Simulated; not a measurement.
# TaSnPd, PBE: a self-consistent calculation at fixed positions

Program: an electronic-structure code (development build), plane waves with its own PAW datasets. The cell is a known structure type with other elements put in, then strained and with its atoms displaced. It was generated, and needn't be a real material.

## Input

Lengths are in Å, energies in eV and positions fractional. Keys for the starting density, mixing and convergence are left out.

```yaml
crystal:
  lattice:
    - [0.002563, 3.169066, 3.203648]
    - [3.068265, 0.021071, 3.18514]
    - [3.056401, 3.138694, 0.032935]
  atoms:
    - { symbol: Ta, position: [0.026577, 0.024696, 0.958077] }
    - { symbol: Sn, position: [0.201567, 0.230082, 0.311301] }
    - { symbol: Pd, position: [0.461152, 0.439249, 0.623127] }
kpoints:
  mp_grid: { grid: [5, 5, 5], shift: [0.5, 0.0, 0.0] }
magnetization:
  spin_polarized: false
scf:
  occupations: { method: fermi_dirac }
  lower_state_search: "off"
hamiltonian:
  pseudopotentials: { kind: paw }
  xc: pbe
basis:
  ecutwfc: 420
```

## Result

- Free energy: -22926.6527 eV per cell, -7642.2176 eV per atom (its zero depends on the PAW datasets)
- Energy extrapolated to zero smearing: -22926.6044 eV per cell
- Valence electrons: 45
- k-points at the start of the run: 63
- Spin: not polarised

Electrons near each atom are the smooth valence density's integral over a sphere (radii in Å: Ta 1.40, Sn 1.40, Pd 1.40). The spheres may overlap, only waves up to 11 Å⁻¹ are summed, and the values aren't ionic charges.

| Atom | Electrons |
|---|---|
| Ta 1 | 11.28 |
| Sn 2 | 12.94 |
| Pd 3 | 17.47 |

Long-wave Fourier components of the smooth valence density, as its integral over the cell times exp(-iG·r), in electrons:

| h k l | d, Å | Re | Im |
|---|---|---|---|
| 1 1 1 | 3.631 | -5.61 | 10.9 |
| 1 0 0 | 3.627 | -2.18 | -13.6 |
| 0 1 0 | 3.600 | -3.25 | -15.5 |
| 0 0 1 | 3.581 | -5.44 | 2.70 |
| 1 1 0 | 3.178 | 8.59 | 1.30 |
| 1 0 1 | 3.143 | 8.70 | -4.74 |
| 0 1 1 | 3.061 | 9.45 | -1.64 |
| 2 1 1 | 2.253 | 18.7 | 1.92 |
| 0 1 -1 | 2.217 | 12.3 | 8.98 |
| 1 2 1 | 2.210 | 18.2 | 2.05 |
| 1 0 -1 | 2.199 | 12.6 | 9.19 |
| 1 -1 0 | 2.196 | 18.4 | -0.15 |
| 1 1 2 | 2.189 | 14.4 | -7.79 |
| 2 2 1 | 1.918 | -0.82 | -8.60 |

This state isn't known to be the ground state.
